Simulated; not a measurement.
# Sr12Zn24, r2SCAN: a self-consistent calculation at fixed positions

Program: an electronic-structure code (development build), plane waves with its own PAW datasets. The cell is a slab in vacuum. It was generated, and needn't be a real material.

## Input

Lengths are in Å, energies in eV and positions fractional. Keys for the starting density, mixing and convergence are left out.

```yaml
crystal:
  lattice:
    - [7.703248, 0.0, 0.0]
    - [-0.02854, 4.761605, 0.0]
    - [0.0, 0.0, 31.612375]
  atoms:
    - { symbol: Sr, position: [0.510516, 0.305548, 0.04511] }
    - { symbol: Sr, position: [0.988394, 0.714053, 0.170343] }
    - { symbol: Sr, position: [0.490806, 0.259349, 0.299705] }
    - { symbol: Sr, position: [0.068894, 0.751078, 0.428217] }
    - { symbol: Sr, position: [0.540646, 0.267808, 0.548484] }
    - { symbol: Sr, position: [0.99652, 0.78613, 0.671422] }
    - { symbol: Sr, position: [0.981039, 0.206823, 0.074139] }
    - { symbol: Sr, position: [0.509697, 0.773281, 0.200046] }
    - { symbol: Sr, position: [0.987551, 0.258931, 0.328559] }
    - { symbol: Sr, position: [0.511969, 0.797566, 0.455691] }
    - { symbol: Sr, position: [0.025355, 0.26268, 0.571421] }
    - { symbol: Sr, position: [0.478576, 0.811016, 0.698096] }
    - { symbol: Zn, position: [0.705009, 0.747646, 0.104578] }
    - { symbol: Zn, position: [0.187646, 0.221777, 0.234802] }
    - { symbol: Zn, position: [0.680486, 0.777067, 0.363398] }
    - { symbol: Zn, position: [0.218275, 0.311198, 0.471705] }
    - { symbol: Zn, position: [0.669064, 0.787664, 0.592626] }
    - { symbol: Zn, position: [0.160145, 0.317564, 0.732738] }
    - { symbol: Zn, position: [0.323138, 0.756338, 0.103477] }
    - { symbol: Zn, position: [0.821027, 0.255677, 0.230103] }
    - { symbol: Zn, position: [0.309014, 0.742852, 0.347777] }
    - { symbol: Zn, position: [0.809185, 0.305744, 0.479203] }
    - { symbol: Zn, position: [0.351019, 0.750819, 0.601909] }
    - { symbol: Zn, position: [0.790509, 0.362056, 0.721311] }
    - { symbol: Zn, position: [0.785561, 0.737502, 0.018845] }
    - { symbol: Zn, position: [0.295863, 0.327435, 0.139692] }
    - { symbol: Zn, position: [0.776782, 0.825299, 0.273426] }
    - { symbol: Zn, position: [0.303505, 0.300831, 0.393147] }
    - { symbol: Zn, position: [0.813373, 0.783666, 0.518006] }
    - { symbol: Zn, position: [0.293901, 0.341051, 0.641567] }
    - { symbol: Zn, position: [0.204548, 0.754518, 0.02444] }
    - { symbol: Zn, position: [0.738676, 0.225863, 0.149946] }
    - { symbol: Zn, position: [0.190317, 0.782266, 0.269959] }
    - { symbol: Zn, position: [0.681936, 0.314325, 0.399548] }
    - { symbol: Zn, position: [0.207147, 0.745052, 0.513784] }
    - { symbol: Zn, position: [0.683769, 0.288131, 0.640332] }
kpoints:
  mp_grid: { grid: [3, 4, 1], shift: [0.5, 0.5, 0.0] }
magnetization:
  spin_polarized: false
scf:
  occupations: { method: fermi_dirac }
  lower_state_search: "off"
hamiltonian:
  pseudopotentials: { kind: paw }
  xc: r2scan
basis:
  ecutwfc: 500
```

## Result

- Free energy: -122479.0372 eV per cell, -3402.1955 eV per atom (its zero depends on the PAW datasets)
- Energy extrapolated to zero smearing: -122478.6517 eV per cell
- Valence electrons: 408
- k-points at the start of the run: 6
- Spin: not polarised

Electrons near each atom are the smooth valence density's integral over a sphere (radii in Å: Sr 1.40, Zn 1.40). The spheres may overlap, only waves up to 11 Å⁻¹ are summed, and the values aren't ionic charges.

| Atom | Electrons |
|---|---|
| Sr 1 | 8.00 |
| Sr 2 | 8.06 |
| Sr 3 | 8.04 |
| Sr 4 | 8.12 |
| Sr 5 | 8.10 |
| Sr 6 | 8.01 |
| Sr 7 | 8.03 |
| Sr 8 | 8.01 |
| Sr 9 | 8.02 |
| Sr 10 | 8.08 |
| Sr 11 | 8.01 |
| Sr 12 | 7.98 |
| Zn 13 | 11.20 |
| Zn 14 | 11.20 |
| Zn 15 | 11.15 |
| Zn 16 | 11.34 |
| Zn 17 | 11.29 |
| Zn 18 | 10.94 |
| Zn 19 | 11.25 |
| Zn 20 | 11.24 |
| Zn 21 | 11.24 |
| Zn 22 | 11.20 |
| Zn 23 | 11.28 |
| Zn 24 | 11.02 |
| Zn 25 | 11.00 |
| Zn 26 | 11.17 |
| Zn 27 | 11.17 |
| Zn 28 | 11.29 |
| Zn 29 | 11.27 |
| Zn 30 | 11.23 |
| Zn 31 | 11.00 |
| Zn 32 | 11.23 |
| Zn 33 | 11.23 |
| Zn 34 | 11.20 |
| Zn 35 | 11.25 |
| Zn 36 | 11.13 |

Long-wave Fourier components of the smooth valence density, as its integral over the cell times exp(-iG·r), in electrons:

| h k l | d, Å | Re | Im |
|---|---|---|---|
| 0 0 1 | 31.612 | -88.8 | -88.0 |
| 0 0 2 | 15.806 | 7.15 | -82.0 |
| 0 0 3 | 10.537 | 24.3 | -27.8 |
| 0 0 4 | 7.903 | 1.77 | -2.71 |
| 1 0 0 | 7.703 | -6.20 | 1.46 |
| 1 0 1 | 7.484 | 8.16 | 2.51 |
| 1 0 -1 | 7.484 | 9.34 | 3.56 |
| 1 0 2 | 6.925 | -0.79 | 7.47 |
| 1 0 -2 | 6.925 | -15.4 | -3.79 |
| 0 0 5 | 6.322 | -15.9 | -17.2 |
| 1 0 3 | 6.219 | -19.2 | -1.52 |
| 1 0 -3 | 6.219 | -9.76 | -6.95 |
| 1 0 4 | 5.516 | 44.3 | 9.79 |
| 1 0 -4 | 5.516 | 47.2 | -6.44 |

This state isn't known to be the ground state.
